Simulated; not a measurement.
# Mo2Te4, PBE: a self-consistent calculation at fixed positions

Program: an electronic-structure code (development build), plane waves with its own PAW datasets. The cell matches entry 9009147 of the Crystallography Open Database, at 0.973 times its volume per atom.

## Input

Lengths are in Å, energies in eV and positions fractional. Keys for the starting density, mixing and convergence are left out.

```yaml
crystal:
  lattice:
    - [1.742816, 3.018645, 0.0]
    - [-1.742816, 3.018645, 0.0]
    - [0.0, 0.0, 13.844246]
  atoms:
    - { symbol: Mo, position: [0.33333, 0.33334, 0.25] }
    - { symbol: Mo, position: [0.66666, 0.66667, 0.75] }
    - { symbol: Te, position: [0.33333, 0.33334, 0.621] }
    - { symbol: Te, position: [0.66666, 0.66667, 0.121] }
    - { symbol: Te, position: [0.33333, 0.33334, 0.879] }
    - { symbol: Te, position: [0.66667, 0.66667, 0.379] }
kpoints:
  mp_grid: { grid: [6, 6, 2], shift: [0.0, 0.0, 0.5] }
magnetization:
  spin_polarized: false
scf:
  occupations: { method: fermi_dirac }
  lower_state_search: "off"
hamiltonian:
  pseudopotentials: { kind: paw }
  xc: pbe
basis:
  ecutwfc: 420
```

## Result

- Free energy: -37833.2805 eV per cell, -6305.5468 eV per atom (its zero depends on the PAW datasets)
- Energy extrapolated to zero smearing: -37833.2788 eV per cell
- Valence electrons: 92
- k-points at the start of the run: 7
- Spin: not polarised

Electrons near each atom are the smooth valence density's integral over a sphere (radii in Å: Mo 1.40, Te 1.40). The spheres may overlap, only waves up to 11 Å⁻¹ are summed, and the values aren't ionic charges.

| Atom | Electrons |
|---|---|
| Mo 1 | 12.76 |
| Mo 2 | 12.76 |
| Te 3 | 14.25 |
| Te 4 | 14.25 |
| Te 5 | 14.25 |
| Te 6 | 14.25 |

Long-wave Fourier components of the smooth valence density, as its integral over the cell times exp(-iG·r), in electrons:

| h k l | d, Å | Re | Im |
|---|---|---|---|
| 0 0 2 | 6.922 | -21.9 | 0.00 |
| 0 0 4 | 3.461 | -24.1 | 0.00 |
| 0 1 0 | 3.019 | -26.7 | 0.00 |
| 1 0 0 | 3.019 | -26.7 | 0.00 |
| 1 1 0 | 3.019 | -26.7 | 0.00 |
| 1 1 1 | 2.949 | -8.94 | 0.00 |
| 1 1 -1 | 2.949 | 8.94 | 0.00 |
| 0 1 1 | 2.949 | 8.94 | 0.00 |
| 0 1 -1 | 2.949 | -8.94 | 0.00 |
| 1 0 1 | 2.949 | 8.94 | 0.00 |
| 1 0 -1 | 2.949 | -8.94 | 0.00 |
| 0 1 2 | 2.767 | 6.09 | 0.00 |
| 0 1 -2 | 2.767 | 6.09 | 0.00 |
| 1 0 2 | 2.767 | 6.09 | 0.00 |

This state isn't known to be the ground state.
